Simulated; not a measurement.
# CuO6TeBa2, a composed functional: a self-consistent calculation at fixed positions

Program: an electronic-structure code (development build), plane waves with its own PAW datasets. The cell is a slab in vacuum. It was generated, and needn't be a real material.

## Input

Lengths are in Å, energies in eV and positions fractional. Keys for the starting density, mixing and convergence are left out.

```yaml
crystal:
  lattice:
    - [5.439227, 0.0, 0.0]
    - [3.137147, 9.01244, 0.0]
    - [0.0, 0.0, 18.85205553]
  atoms:
    - { symbol: Cu, position: [0.852028, 0.703211, 0.51518231] }
    - { symbol: O, position: [0.084204, 0.806437, 0.53982138] }
    - { symbol: O, position: [0.531044, 0.826642, 0.54591433] }
    - { symbol: O, position: [0.634531, 0.581623, 0.48715308] }
    - { symbol: O, position: [0.158324, 0.568359, 0.48318397] }
    - { symbol: Te, position: [0.468557, 0.446585, 0.45087922] }
    - { symbol: O, position: [0.183359, 0.041025, 0.49733636] }
    - { symbol: O, position: [0.548057, 0.337989, 0.53272937] }
    - { symbol: Ba, position: [0.044255, 0.324125, 0.54912079] }
    - { symbol: Ba, position: [0.664399, 0.074249, 0.49006818] }
kpoints:
  mp_grid: { grid: [4, 2, 1], shift: [0.5, 0.0, 0.0] }
magnetization:
  spin_polarized: true
scf:
  occupations: { method: gaussian, width: 0.2381 }
hamiltonian:
  pseudopotentials: { kind: paw }
  xc:
    exchange: { pbe: { weight: 1.0, kappa: 0.957, mu: 0.1212 } }
    correlation: pbesol
efield:
  axis: 3
  dipole_correction: true
  amplitude: -0.104
basis:
  ecutwfc: 420
```

## Result

- Free energy: -28568.0591 eV per cell, -2856.8059 eV per atom (its zero depends on the PAW datasets)
- Energy extrapolated to zero smearing: -28567.9735 eV per cell
- Valence electrons: 91
- k-points at the start of the run: 4
- Spin: collinear
- Total spin moment of the cell: about -1.2 μB

Electrons near each atom are the smooth valence density's integral over a sphere (radii in Å: Cu 1.40, O 0.95, Te 1.40, Ba 1.40). The spheres may overlap, only waves up to 11 Å⁻¹ are summed, and the values aren't ionic charges. The spin moments are the program's own, from other spheres that don't overlap.

| Atom | Electrons | Spin moment, μB |
|---|---|---|
| Cu 1 | 19.33 | -0.04 |
| O 2 | 5.32 | -0.43 |
| O 3 | 5.34 | -0.39 |
| O 4 | 5.62 | 0.00 |
| O 5 | 5.77 | 0.00 |
| Te 6 | 15.03 | 0.01 |
| O 7 | 5.38 | -0.28 |
| O 8 | 5.78 | 0.01 |
| Ba 9 | 7.37 | 0.00 |
| Ba 10 | 7.38 | 0.00 |

Long-wave Fourier components of the smooth valence density, as its integral over the cell times exp(-iG·r), in electrons:

| h k l | d, Å | Re | Im |
|---|---|---|---|
| 0 0 1 | 18.852 | -87.9 | 2.60 |
| 0 0 2 | 9.426 | 79.2 | -4.94 |
| 0 1 0 | 9.012 | -18.3 | 11.2 |
| 0 1 1 | 8.131 | 14.7 | -7.74 |
| 0 1 -1 | 8.131 | 20.0 | -15.1 |
| 0 1 2 | 6.514 | -9.74 | 5.32 |
| 0 1 -2 | 6.514 | -19.9 | 18.8 |
| 0 0 3 | 6.284 | -66.5 | 6.80 |
| 1 1 0 | 5.270 | -3.51 | 11.2 |
| 0 1 3 | 5.155 | 4.13 | -4.00 |
| 0 1 -3 | 5.155 | 18.4 | -21.7 |
| 1 0 0 | 5.137 | -3.76 | 9.04 |
| 1 1 1 | 5.075 | 6.62 | -16.1 |
| 1 1 -1 | 5.075 | 1.02 | -5.81 |

This state isn't known to be the ground state.
